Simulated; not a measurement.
# Ce4Sb4Au4, r2SCAN: a self-consistent calculation at fixed positions

Program: an electronic-structure code (development build), plane waves with its own PAW datasets. The cell is a known structure type with other elements put in, at an estimated volume. It was generated, and needn't be a real material.

## Input

Lengths are in Å, energies in eV and positions fractional. Keys for the starting density, mixing and convergence are left out.

```yaml
crystal:
  lattice:
    - [2.298234, 3.980663, 0.0]
    - [-2.298244, 3.980663, 0.0]
    - [0.0, 0.0, 16.679342]
  atoms:
    - { symbol: Ce, position: [0.0, 0.0, 0.0] }
    - { symbol: Ce, position: [0.0, 0.0, 0.5] }
    - { symbol: Sb, position: [0.33333, 0.33334, 0.1128] }
    - { symbol: Sb, position: [0.66667, 0.66666, 0.6128] }
    - { symbol: Sb, position: [0.33333, 0.33334, 0.3872] }
    - { symbol: Sb, position: [0.66667, 0.66666, 0.8872] }
    - { symbol: Au, position: [0.33333, 0.33334, 0.65742] }
    - { symbol: Au, position: [0.66667, 0.66666, 0.15742] }
    - { symbol: Au, position: [0.33333, 0.33334, 0.84258] }
    - { symbol: Au, position: [0.66667, 0.66666, 0.34258] }
    - { symbol: Ce, position: [0.0, 0.0, 0.25] }
    - { symbol: Ce, position: [0.0, 0.0, 0.75] }
kpoints:
  mp_grid: { grid: [5, 5, 1], shift: [0.0, 0.0, 0.5] }
magnetization:
  spin_polarized: false
scf:
  occupations: { method: cold, width: 0.012 }
hamiltonian:
  pseudopotentials: { kind: paw }
  xc: r2scan
basis:
  ecutwfc: 500
```

## Result

- Free energy: -105019.5672 eV per cell, -8751.6306 eV per atom (its zero depends on the PAW datasets)
- Energy extrapolated to zero smearing: -105019.5664 eV per cell
- Valence electrons: 184
- k-points at the start of the run: 5
- Spin: not polarised

Electrons near each atom are the smooth valence density's integral over a sphere (radii in Å: Ce 1.40, Sb 1.40, Au 1.40). The spheres may overlap, only waves up to 11 Å⁻¹ are summed, and the values aren't ionic charges.

| Atom | Electrons |
|---|---|
| Ce 1 | 9.27 |
| Ce 2 | 9.27 |
| Sb 3 | 13.26 |
| Sb 4 | 13.26 |
| Sb 5 | 13.26 |
| Sb 6 | 13.26 |
| Au 7 | 18.00 |
| Au 8 | 18.00 |
| Au 9 | 18.00 |
| Au 10 | 18.00 |
| Ce 11 | 9.29 |
| Ce 12 | 9.29 |

Long-wave Fourier components of the smooth valence density, as its integral over the cell times exp(-iG·r), in electrons:

| h k l | d, Å | Re | Im |
|---|---|---|---|
| 0 0 2 | 8.340 | -19.8 | 0.00 |
| 0 0 4 | 4.170 | -54.5 | 0.00 |
| 0 1 0 | 3.981 | -23.9 | 0.00 |
| 1 0 0 | 3.981 | -23.9 | 0.00 |
| 1 1 0 | 3.981 | -23.9 | 0.00 |
| 0 1 1 | 3.872 | 16.8 | 0.00 |
| 0 1 -1 | 3.872 | -16.8 | 0.00 |
| 1 0 1 | 3.872 | 16.8 | 0.00 |
| 1 0 -1 | 3.872 | -16.8 | 0.00 |
| 1 1 1 | 3.872 | -16.8 | 0.00 |
| 1 1 -1 | 3.872 | 16.8 | 0.00 |
| 0 1 2 | 3.592 | 7.50 | 0.00 |
| 0 1 -2 | 3.592 | 7.50 | 0.00 |
| 1 0 2 | 3.592 | 7.50 | 0.00 |

This state isn't known to be the ground state.
